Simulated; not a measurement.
# HoLi2, PBE: a self-consistent calculation at fixed positions

Program: an electronic-structure code (development build), plane waves with its own PAW datasets. The cell is a known structure type with other elements put in, then strained and with its atoms displaced. It was generated, and needn't be a real material.

## Input

Lengths are in Å, energies in eV and positions fractional. Keys for the starting density, mixing and convergence are left out.

```yaml
crystal:
  lattice:
    - [0.034059, 3.089236, 0.081217]
    - [3.009835, 0.034059, 0.000906]
    - [1.520343, 1.417888, -5.214097]
  atoms:
    - { symbol: Ho, position: [0.017444, 0.057018, 0.031117] }
    - { symbol: Li, position: [0.368041, 0.337379, 0.313707] }
    - { symbol: Li, position: [0.685684, 0.649348, 0.649304] }
kpoints:
  mp_grid: { grid: [6, 6, 4], shift: [0.0, 0.0, 0.0] }
magnetization:
  spin_polarized: false
scf:
  occupations: { method: fermi_dirac }
  lower_state_search: "off"
hamiltonian:
  pseudopotentials: { kind: paw }
  xc: pbe
basis:
  ecutwfc: 420
```

## Result

- Free energy: -11724.7212 eV per cell, -3908.2404 eV per atom (its zero depends on the PAW datasets)
- Energy extrapolated to zero smearing: -11724.4216 eV per cell
- Valence electrons: 27
- k-points at the start of the run: 76
- Spin: not polarised

Electrons near each atom are the smooth valence density's integral over a sphere (radii in Å: Ho 1.40, Li 1.40). The spheres may overlap, only waves up to 11 Å⁻¹ are summed, and the values aren't ionic charges.

| Atom | Electrons |
|---|---|
| Ho 1 | 19.29 |
| Li 2 | 3.15 |
| Li 3 | 2.83 |

Long-wave Fourier components of the smooth valence density, as its integral over the cell times exp(-iG·r), in electrons:

| h k l | d, Å | Re | Im |
|---|---|---|---|
| 0 0 1 | 5.250 | 15.0 | -3.76 |
| 1 0 0 | 3.004 | 11.5 | -1.13 |
| 1 0 1 | 2.918 | 11.0 | -3.91 |
| 0 1 1 | 2.893 | 9.60 | -7.17 |
| 0 1 0 | 2.893 | 10.3 | -4.67 |
| 0 0 2 | 2.625 | 9.76 | -5.11 |
| 1 0 -1 | 2.378 | 14.3 | 0.08 |
| 0 1 2 | 2.282 | 11.0 | -6.61 |
| 0 1 -1 | 2.281 | 13.8 | -2.03 |
| 1 0 2 | 2.255 | 12.5 | -4.99 |
| 1 1 1 | 2.179 | 11.2 | -6.43 |
| 1 -1 0 | 2.131 | 12.8 | 1.87 |
| 1 1 0 | 2.040 | 7.47 | -4.27 |
| 1 -1 -1 | 2.000 | 7.13 | 4.53 |

This state isn't known to be the ground state.
